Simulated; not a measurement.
# Mg4Se4, a composed functional: a self-consistent calculation at fixed positions

Program: an electronic-structure code (development build), plane waves with its own PAW datasets. The cell is strained, with displaced atoms. It was generated, and needn't be a real material.

## Input

Lengths are in Å, energies in eV and positions fractional. Keys for the starting density, mixing and convergence are left out.

```yaml
crystal:
  lattice:
    - [-2.560152, 5.443133, 2.72826]
    - [2.646097, -2.642617, 5.384566]
    - [2.645789, 2.73997, 0.04883]
  atoms:
    - { symbol: Mg, position: [0.999237, 0.013507, 0.007524] }
    - { symbol: Mg, position: [0.007768, 0.484703, 0.474122] }
    - { symbol: Mg, position: [0.527901, 0.747667, 0.73126] }
    - { symbol: Mg, position: [0.487763, 0.248081, 0.259584] }
    - { symbol: Se, position: [0.241183, 0.350023, 0.916282] }
    - { symbol: Se, position: [0.2511, 0.881274, 0.331905] }
    - { symbol: Se, position: [0.755358, 0.124117, 0.626453] }
    - { symbol: Se, position: [0.779308, 0.637131, 0.125854] }
kpoints:
  mp_grid: { grid: [3, 3, 5], shift: [0.5, 0.5, 0.0] }
magnetization:
  spin_polarized: false
scf:
  occupations: { method: cold, width: 0.0188 }
  lower_state_search: "off"
hamiltonian:
  pseudopotentials: { kind: paw }
  xc:
    exchange: { pbe: { weight: 1.0, kappa: 0.893, mu: 0.1686 } }
    correlation: pbesol
basis:
  ecutwfc: 420
```

## Result

- Free energy: -29483.7666 eV per cell, -3685.4708 eV per atom (its zero depends on the PAW datasets)
- Energy extrapolated to zero smearing: -29483.7666 eV per cell
- Valence electrons: 104
- k-points at the start of the run: 23
- Spin: not polarised

Electrons near each atom are the smooth valence density's integral over a sphere (radii in Å: Mg 1.40, Se 1.40). The spheres may overlap, only waves up to 11 Å⁻¹ are summed, and the values aren't ionic charges.

| Atom | Electrons |
|---|---|
| Mg 1 | 9.17 |
| Mg 2 | 9.06 |
| Mg 3 | 8.95 |
| Mg 4 | 9.00 |
| Se 5 | 15.32 |
| Se 6 | 15.22 |
| Se 7 | 15.29 |
| Se 8 | 15.25 |

Long-wave Fourier components of the smooth valence density, as its integral over the cell times exp(-iG·r), in electrons:

| h k l | d, Å | Re | Im |
|---|---|---|---|
| 0 1 0 | 6.473 | 3.06 | -2.69 |
| 1 0 0 | 6.159 | 4.03 | 0.22 |
| 1 -1 0 | 4.863 | 2.70 | -0.15 |
| 1 1 0 | 4.146 | -5.96 | -1.12 |
| 1 0 1 | 3.682 | -3.33 | -6.81 |
| 0 0 1 | 3.592 | 3.34 | -6.15 |
| 1 -1 1 | 3.256 | -1.18 | -0.25 |
| 0 2 0 | 3.236 | -4.48 | -0.69 |
| 0 1 1 | 3.215 | 2.24 | 0.61 |
| 1 1 1 | 3.147 | -16.0 | 1.92 |
| 2 0 0 | 3.079 | -15.8 | 1.71 |
| 1 -2 0 | 3.072 | -16.1 | 1.36 |
| 0 1 -1 | 3.072 | -14.6 | -1.47 |
| 2 -1 0 | 2.969 | -2.62 | -0.05 |

This state isn't known to be the ground state.
